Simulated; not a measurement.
# Se8In8, PBE: a self-consistent calculation at fixed positions

Program: an electronic-structure code (development build), plane waves with its own PAW datasets. The cell is a slab in vacuum. It was generated, and needn't be a real material.

## Input

Lengths are in Å, energies in eV and positions fractional. Keys for the starting density, mixing and convergence are left out.

```yaml
crystal:
  lattice:
    - [3.888508, 0.0, 0.0]
    - [1.909388, 3.317851, 0.0]
    - [0.0, 0.0, 46.18224099]
  atoms:
    - { symbol: Se, position: [0.577343, 0.573135, 0.18405343] }
    - { symbol: Se, position: [0.058479, 0.285619, 0.34799026] }
    - { symbol: Se, position: [0.533946, 0.027859, 0.52327725] }
    - { symbol: Se, position: [0.111607, 0.743775, 0.70281907] }
    - { symbol: In, position: [0.882462, 0.901075, 0.20886697] }
    - { symbol: In, position: [0.399234, 0.681196, 0.38689176] }
    - { symbol: In, position: [0.894438, 0.395085, 0.5572388] }
    - { symbol: In, position: [0.41656, 0.145173, 0.72730517] }
    - { symbol: Se, position: [0.463458, 0.531603, 0.29222629] }
    - { symbol: Se, position: [0.859555, 0.447838, 0.46754447] }
    - { symbol: Se, position: [0.46198, 0.164684, 0.6417015] }
    - { symbol: Se, position: [0.062175, 0.787924, 0.81594657] }
    - { symbol: In, position: [0.794802, 0.925077, 0.26206006] }
    - { symbol: In, position: [0.281213, 0.669476, 0.44163123] }
    - { symbol: In, position: [0.873165, 0.489113, 0.60861403] }
    - { symbol: In, position: [0.383541, 0.172437, 0.78738541] }
kpoints:
  mp_grid: { grid: [5, 5, 1], shift: [0.0, 0.0, 0.0] }
magnetization:
  spin_polarized: false
scf:
  occupations: { method: fermi_dirac, width: 0.1471 }
  lower_state_search: "off"
hamiltonian:
  pseudopotentials: { kind: paw }
  xc: pbe
efield:
  axis: 3
  dipole_correction: true
  amplitude: 0.198
basis:
  ecutwfc: 420
```

## Result

- Free energy: -88538.1017 eV per cell, -5533.6314 eV per atom (its zero depends on the PAW datasets)
- Energy extrapolated to zero smearing: -88538.0568 eV per cell
- Valence electrons: 232
- k-points at the start of the run: 13
- Spin: not polarised

Electrons near each atom are the smooth valence density's integral over a sphere (radii in Å: Se 1.40, In 1.40). The spheres may overlap, only waves up to 11 Å⁻¹ are summed, and the values aren't ionic charges.

| Atom | Electrons |
|---|---|
| Se 1 | 15.22 |
| Se 2 | 14.84 |
| Se 3 | 14.97 |
| Se 4 | 15.27 |
| In 5 | 11.80 |
| In 6 | 11.43 |
| In 7 | 11.61 |
| In 8 | 11.73 |
| Se 9 | 15.06 |
| Se 10 | 15.24 |
| Se 11 | 15.00 |
| Se 12 | 15.10 |
| In 13 | 11.67 |
| In 14 | 11.76 |
| In 15 | 11.63 |
| In 16 | 11.59 |

Long-wave Fourier components of the smooth valence density, as its integral over the cell times exp(-iG·r), in electrons:

| h k l | d, Å | Re | Im |
|---|---|---|---|
| 0 0 1 | 46.182 | -87.3 | -2.08 |
| 0 0 2 | 23.091 | -51.0 | -1.62 |
| 0 0 3 | 15.394 | -12.4 | 2.22 |
| 0 0 4 | 11.546 | 23.6 | 2.45 |
| 0 0 5 | 9.236 | 19.2 | -3.63 |
| 0 0 6 | 7.697 | 17.8 | 1.97 |
| 0 0 7 | 6.598 | -10.0 | -3.56 |
| 0 0 8 | 5.773 | -28.1 | 6.24 |
| 0 0 9 | 5.131 | -19.4 | -4.08 |
| 0 0 10 | 4.618 | 14.2 | -5.48 |
| 0 0 11 | 4.198 | 71.1 | 15.2 |
| 0 0 12 | 3.849 | -55.7 | -10.6 |
| 0 0 13 | 3.553 | -12.2 | -4.45 |
| 1 0 0 | 3.370 | -7.34 | -2.77 |

This state isn't known to be the ground state.
